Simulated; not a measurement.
# Ni5ZnSe, PBE: a self-consistent calculation at fixed positions

Program: an electronic-structure code (development build), plane waves with its own PAW datasets. The cell is a known structure type with other elements put in, then strained and with its atoms displaced. It was generated, and needn't be a real material.

## Input

Lengths are in Å, energies in eV and positions fractional. Keys for the starting density, mixing and convergence are left out.

```yaml
crystal:
  lattice:
    - [3.731326, 0.000125, 0.024563]
    - [0.000125, 3.673506, 0.032686]
    - [0.043142, 0.057408, 6.468431]
  atoms:
    - { symbol: Ni, position: [0.499037, 0.01358, 0.726284] }
    - { symbol: Ni, position: [0.996962, 0.514687, 0.725878] }
    - { symbol: Ni, position: [0.5038, 0.995937, 0.277487] }
    - { symbol: Ni, position: [0.998272, 0.5068, 0.275195] }
    - { symbol: Ni, position: [0.999019, 3.1e-05, 0.995584] }
    - { symbol: Zn, position: [0.508834, 0.508583, 0.000356] }
    - { symbol: Se, position: [0.992746, 0.008931, 0.498029] }
kpoints:
  mp_grid: { grid: [5, 5, 3], shift: [0.5, 0.0, 0.5] }
magnetization:
  spin_polarized: false
scf:
  occupations: { method: fermi_dirac }
  lower_state_search: "off"
hamiltonian:
  pseudopotentials: { kind: paw }
  xc: pbe
basis:
  ecutwfc: 420
```

## Result

- Free energy: -37987.4933 eV per cell, -5426.7848 eV per atom (its zero depends on the PAW datasets)
- Energy extrapolated to zero smearing: -37987.4302 eV per cell
- Valence electrons: 118
- k-points at the start of the run: 38
- Spin: not polarised

Electrons near each atom are the smooth valence density's integral over a sphere (radii in Å: Ni 1.38, Zn 1.40, Se 1.40). The spheres may overlap, only waves up to 11 Å⁻¹ are summed, and the values aren't ionic charges.

| Atom | Electrons |
|---|---|
| Ni 1 | 17.84 |
| Ni 2 | 17.86 |
| Ni 3 | 17.85 |
| Ni 4 | 17.87 |
| Ni 5 | 17.74 |
| Zn 6 | 11.63 |
| Se 7 | 15.64 |

Long-wave Fourier components of the smooth valence density, as its integral over the cell times exp(-iG·r), in electrons:

| h k l | d, Å | Re | Im |
|---|---|---|---|
| 0 0 1 | 6.467 | 2.77 | 0.34 |
| 1 0 0 | 3.731 | 17.6 | 1.89 |
| 0 1 0 | 3.673 | 17.5 | 0.95 |
| 1 0 1 | 3.251 | -5.51 | 0.18 |
| 0 0 2 | 3.234 | -19.4 | 1.85 |
| 0 1 1 | 3.219 | -5.25 | 1.24 |
| 1 0 -1 | 3.213 | -6.06 | -0.28 |
| 0 1 -1 | 3.170 | -6.84 | 0.61 |
| 1 -1 0 | 2.618 | -20.3 | -1.55 |
| 1 1 0 | 2.617 | -20.3 | 1.44 |
| 1 0 2 | 2.460 | 13.9 | 0.91 |
| 0 1 2 | 2.449 | 13.9 | 0.34 |
| 1 1 1 | 2.445 | 16.3 | -0.76 |
| 1 -1 -1 | 2.429 | 15.4 | -0.76 |

This state isn't known to be the ground state.
